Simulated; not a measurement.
# Sb4O16Li12, r2SCAN: a self-consistent calculation at fixed positions

Program: an electronic-structure code (development build), plane waves with its own PAW datasets. The cell is a slab in vacuum. It was generated, and needn't be a real material.

## Input

Lengths are in Å, energies in eV and positions fractional. Keys for the starting density, mixing and convergence are left out.

```yaml
crystal:
  lattice:
    - [5.127731, 0.0, 0.0]
    - [-0.039489, 6.072622, 0.0]
    - [0.0, 0.0, 25.55902342]
  atoms:
    - { symbol: Sb, position: [0.902323, 0.144599, 0.38116377] }
    - { symbol: Sb, position: [0.558729, 0.146544, 0.56794059] }
    - { symbol: Sb, position: [0.72898, 0.868262, 0.47675503] }
    - { symbol: Sb, position: [0.438533, 0.868129, 0.66013669] }
    - { symbol: O, position: [0.172931, 0.103322, 0.33786113] }
    - { symbol: O, position: [0.874159, 0.135893, 0.5216721] }
    - { symbol: O, position: [0.583014, 0.101022, 0.43324832] }
    - { symbol: O, position: [0.267659, 0.080355, 0.61909926] }
    - { symbol: O, position: [0.774466, 0.902962, 0.33256357] }
    - { symbol: O, position: [0.401557, 0.868357, 0.52576035] }
    - { symbol: O, position: [0.013159, 0.879154, 0.4363351] }
    - { symbol: O, position: [0.707542, 0.886323, 0.62416101] }
    - { symbol: O, position: [0.685764, 0.359548, 0.33975069] }
    - { symbol: O, position: [0.365431, 0.360758, 0.53157188] }
    - { symbol: O, position: [0.047085, 0.353094, 0.43168074] }
    - { symbol: O, position: [0.750479, 0.376033, 0.61545468] }
    - { symbol: O, position: [0.208567, 0.647426, 0.33443423] }
    - { symbol: O, position: [0.902299, 0.634005, 0.51256746] }
    - { symbol: O, position: [0.567919, 0.641383, 0.43520288] }
    - { symbol: O, position: [0.250476, 0.626866, 0.62368333] }
    - { symbol: Li, position: [0.860177, 0.605752, 0.3863782] }
    - { symbol: Li, position: [0.554785, 0.60197, 0.56740018] }
    - { symbol: Li, position: [0.759663, 0.383645, 0.47479669] }
    - { symbol: Li, position: [0.376208, 0.394355, 0.66085019] }
    - { symbol: Li, position: [0.218856, 0.16948, 0.47467576] }
    - { symbol: Li, position: [0.92985, 0.148134, 0.66743643] }
    - { symbol: Li, position: [0.370229, 0.848549, 0.3794798] }
    - { symbol: Li, position: [0.024211, 0.863671, 0.5733931] }
    - { symbol: Li, position: [0.354159, 0.416601, 0.38569342] }
    - { symbol: Li, position: [0.04448, 0.426004, 0.57675954] }
    - { symbol: Li, position: [0.216226, 0.58814, 0.4824101] }
    - { symbol: Li, position: [0.909736, 0.554525, 0.66417128] }
kpoints:
  mp_grid: { grid: [4, 3, 1], shift: [0.5, 0.5, 0.0] }
magnetization:
  spin_polarized: false
scf:
  occupations: { method: gaussian, width: 0.0558 }
  lower_state_search: "off"
hamiltonian:
  pseudopotentials: { kind: paw }
  xc: r2scan
efield:
  axis: 3
  dipole_correction: true
basis:
  ecutwfc: 500
```

## Result

- Free energy: -37555.4623 eV per cell, -1173.6082 eV per atom (its zero depends on the PAW datasets)
- Energy extrapolated to zero smearing: -37555.4462 eV per cell
- Valence electrons: 192
- k-points at the start of the run: 6
- Spin: not polarised

Electrons near each atom are the smooth valence density's integral over a sphere (radii in Å: Sb 1.40, O 0.95, Li 1.40). The spheres may overlap, only waves up to 11 Å⁻¹ are summed, and the values aren't ionic charges.

| Atom | Electrons |
|---|---|
| Sb 1 | 14.02 |
| Sb 2 | 13.72 |
| Sb 3 | 14.45 |
| Sb 4 | 14.49 |
| O 5 | 5.62 |
| O 6 | 5.75 |
| O 7 | 5.79 |
| O 8 | 5.87 |
| O 9 | 5.38 |
| O 10 | 5.70 |
| O 11 | 5.89 |
| O 12 | 6.00 |
| O 13 | 5.49 |
| O 14 | 5.79 |
| O 15 | 5.83 |
| O 16 | 5.74 |
| O 17 | 5.27 |
| O 18 | 5.82 |
| O 19 | 5.79 |
| O 20 | 5.78 |
| Li 21 | 3.29 |
| Li 22 | 3.43 |
| Li 23 | 3.92 |
| Li 24 | 3.25 |
| Li 25 | 3.72 |
| Li 26 | 2.75 |
| Li 27 | 3.26 |
| Li 28 | 3.09 |
| Li 29 | 3.20 |
| Li 30 | 3.64 |
| Li 31 | 3.64 |
| Li 32 | 3.18 |

Long-wave Fourier components of the smooth valence density, as its integral over the cell times exp(-iG·r), in electrons:

| h k l | d, Å | Re | Im |
|---|---|---|---|
| 0 0 1 | 25.559 | -150 | 0.35 |
| 0 0 2 | 12.780 | 57.4 | -0.66 |
| 0 0 3 | 8.520 | 19.0 | 0.79 |
| 0 0 4 | 6.390 | -36.8 | 0.37 |
| 0 1 0 | 6.073 | 26.3 | -0.72 |
| 0 1 1 | 5.908 | -26.9 | 2.54 |
| 0 1 -1 | 5.908 | -13.0 | 0.78 |
| 0 1 2 | 5.485 | 12.5 | -2.65 |
| 0 1 -2 | 5.485 | -0.18 | -1.76 |
| 1 0 0 | 5.128 | -7.94 | 17.5 |
| 0 0 5 | 5.112 | 8.59 | -3.76 |
| 1 0 1 | 5.027 | 14.7 | -37.9 |
| 1 0 -1 | 5.027 | -2.61 | 3.52 |
| 0 1 3 | 4.945 | 7.78 | -2.63 |

This state isn't known to be the ground state.
